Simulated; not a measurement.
# Mn6Ir6, a composed functional: a self-consistent calculation at fixed positions

Program: an electronic-structure code (development build), plane waves with its own PAW datasets. The cell is a slab in vacuum. It was generated, and needn't be a real material.

## Input

Lengths are in Å, energies in eV and positions fractional. Keys for the starting density, mixing and convergence are left out.

```yaml
crystal:
  lattice:
    - [3.845503, 0.0, 0.0]
    - [-0.125174, 3.581768, 0.0]
    - [0.0, 0.0, 26.5883857]
  atoms:
    - { symbol: Mn, position: [0.015379, 0.462128, 0.39052606] }
    - { symbol: Mn, position: [0.897006, 0.461171, 0.53275693] }
    - { symbol: Mn, position: [0.911033, 0.469952, 0.67474046] }
    - { symbol: Mn, position: [0.468402, 0.987638, 0.39244379] }
    - { symbol: Mn, position: [0.429112, 0.973371, 0.53452389] }
    - { symbol: Mn, position: [0.380956, 0.928836, 0.68031154] }
    - { symbol: Ir, position: [0.996975, 0.002238, 0.31968846] }
    - { symbol: Ir, position: [0.955787, 0.984519, 0.4665595] }
    - { symbol: Ir, position: [0.914156, 0.980731, 0.60638473] }
    - { symbol: Ir, position: [0.488622, 0.508642, 0.32064563] }
    - { symbol: Ir, position: [0.47078, 0.482804, 0.46414708] }
    - { symbol: Ir, position: [0.432225, 0.414798, 0.60598916] }
kpoints:
  mp_grid: { grid: [5, 5, 1], shift: [0.5, 0.0, 0.0] }
magnetization:
  spin_polarized: false
scf:
  occupations: { method: fermi_dirac }
  lower_state_search: "off"
hamiltonian:
  pseudopotentials: { kind: paw }
  xc: { exchange: r2scan, correlation: pbesol }
efield:
  axis: 3
  dipole_correction: true
basis:
  ecutwfc: 500
```

## Result

- Free energy: -95208.5845 eV per cell, -7934.0487 eV per atom (its zero depends on the PAW datasets)
- Energy extrapolated to zero smearing: -95208.2585 eV per cell
- Valence electrons: 192
- k-points at the start of the run: 13
- Spin: not polarised

Electrons near each atom are the smooth valence density's integral over a sphere (radii in Å: Mn 1.40, Ir 1.40). The spheres may overlap, only waves up to 11 Å⁻¹ are summed, and the values aren't ionic charges.

| Atom | Electrons |
|---|---|
| Mn 1 | 14.84 |
| Mn 2 | 15.03 |
| Mn 3 | 14.57 |
| Mn 4 | 14.83 |
| Mn 5 | 14.98 |
| Mn 6 | 14.39 |
| Ir 7 | 16.03 |
| Ir 8 | 16.32 |
| Ir 9 | 16.34 |
| Ir 10 | 16.04 |
| Ir 11 | 16.33 |
| Ir 12 | 16.33 |

Long-wave Fourier components of the smooth valence density, as its integral over the cell times exp(-iG·r), in electrons:

| h k l | d, Å | Re | Im |
|---|---|---|---|
| 0 0 1 | 26.588 | -139 | -2.68 |
| 0 0 2 | 13.294 | 31.5 | 0.81 |
| 0 0 3 | 8.863 | 36.8 | 3.12 |
| 0 0 4 | 6.647 | -27.0 | -3.24 |
| 0 0 5 | 5.318 | -15.6 | -0.92 |
| 0 0 6 | 4.431 | 28.7 | 3.72 |
| 1 0 0 | 3.843 | -0.57 | -1.54 |
| 1 0 1 | 3.804 | -0.97 | -0.18 |
| 1 0 -1 | 3.804 | 3.06 | -0.83 |
| 0 0 7 | 3.798 | -3.77 | -1.73 |
| 1 0 2 | 3.692 | 2.25 | 3.88 |
| 1 0 -2 | 3.692 | -6.28 | 4.74 |
| 0 1 0 | 3.582 | 1.09 | -4.08 |
| 0 1 1 | 3.550 | -1.34 | 5.06 |

This state isn't known to be the ground state.
